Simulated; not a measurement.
# Si2Se2Hf2, a composed functional: a self-consistent calculation at fixed positions

Program: an electronic-structure code (development build), plane waves with its own PAW datasets. The cell is a known structure type with other elements put in, at an estimated volume. It was generated, and needn't be a real material.

## Input

Lengths are in Å, energies in eV and positions fractional. Keys for the starting density, mixing and convergence are left out.

```yaml
crystal:
  lattice:
    - [3.582823, 0.0, 0.0]
    - [0.0, 3.582823, 0.0]
    - [0.0, 0.0, 8.142779]
  atoms:
    - { symbol: Si, position: [0.0, 0.0, 0.0] }
    - { symbol: Si, position: [0.5, 0.5, 0.0] }
    - { symbol: Se, position: [0.0, 0.5, 0.615] }
    - { symbol: Se, position: [0.5, 0.0, 0.385] }
    - { symbol: Hf, position: [0.0, 0.5, 0.269] }
    - { symbol: Hf, position: [0.5, 0.0, 0.731] }
kpoints:
  mp_grid: { grid: [3, 3, 1], shift: [0, 0, 0] }
magnetization:
  spin_polarized: false
scf:
  occupations: { method: methfessel_paxton, width: 0.0148 }
hamiltonian:
  pseudopotentials: { kind: paw }
  xc: { preset: r2scan0, exx: 0.29 }
basis:
  ecutwfc: 500
```

## Result

The hybrid ran on the mesh above. Its free energy and density were then corrected to a 5×5×3 mesh, by adding the change that an r2SCAN run showed between the two meshes.

- Free energy: -43695.0632 eV per cell, -7282.5105 eV per atom (its zero depends on the PAW datasets)
- Valence electrons: 92
- k-points at the start of the run: 3
- Spin: not polarised

Electrons near each atom are the smooth valence density's integral over a sphere (radii in Å: Si 1.40, Se 1.40, Hf 1.40). The spheres may overlap, only waves up to 11 Å⁻¹ are summed, and the values aren't ionic charges.

| Atom | Electrons |
|---|---|
| Si 1 | 3.56 |
| Si 2 | 3.56 |
| Se 3 | 15.40 |
| Se 4 | 15.40 |
| Hf 5 | 24.00 |
| Hf 6 | 24.00 |

Long-wave Fourier components of the smooth valence density, as its integral over the cell times exp(-iG·r), in electrons:

| h k l | d, Å | Re | Im |
|---|---|---|---|
| 0 0 1 | 8.143 | -21.6 | 0.00 |
| 0 0 2 | 4.071 | -32.5 | 0.00 |
| 0 1 1 | 3.279 | 0.00 | 21.2 |
| 0 1 -1 | 3.279 | 0.00 | -21.2 |
| 1 0 1 | 3.279 | 0.00 | -21.2 |
| 1 0 -1 | 3.279 | 0.00 | 21.2 |
| 0 0 3 | 2.714 | 24.1 | 0.00 |
| 0 1 2 | 2.690 | 0.00 | 12.6 |
| 0 1 -2 | 2.690 | 0.00 | -12.6 |
| 1 0 2 | 2.690 | 0.00 | -12.6 |
| 1 0 -2 | 2.690 | 0.00 | 12.6 |
| 1 1 0 | 2.533 | -48.8 | 0.00 |
| 1 -1 0 | 2.533 | -48.8 | 0.00 |
| 1 1 1 | 2.419 | 18.4 | 0.00 |

This state isn't known to be the ground state.
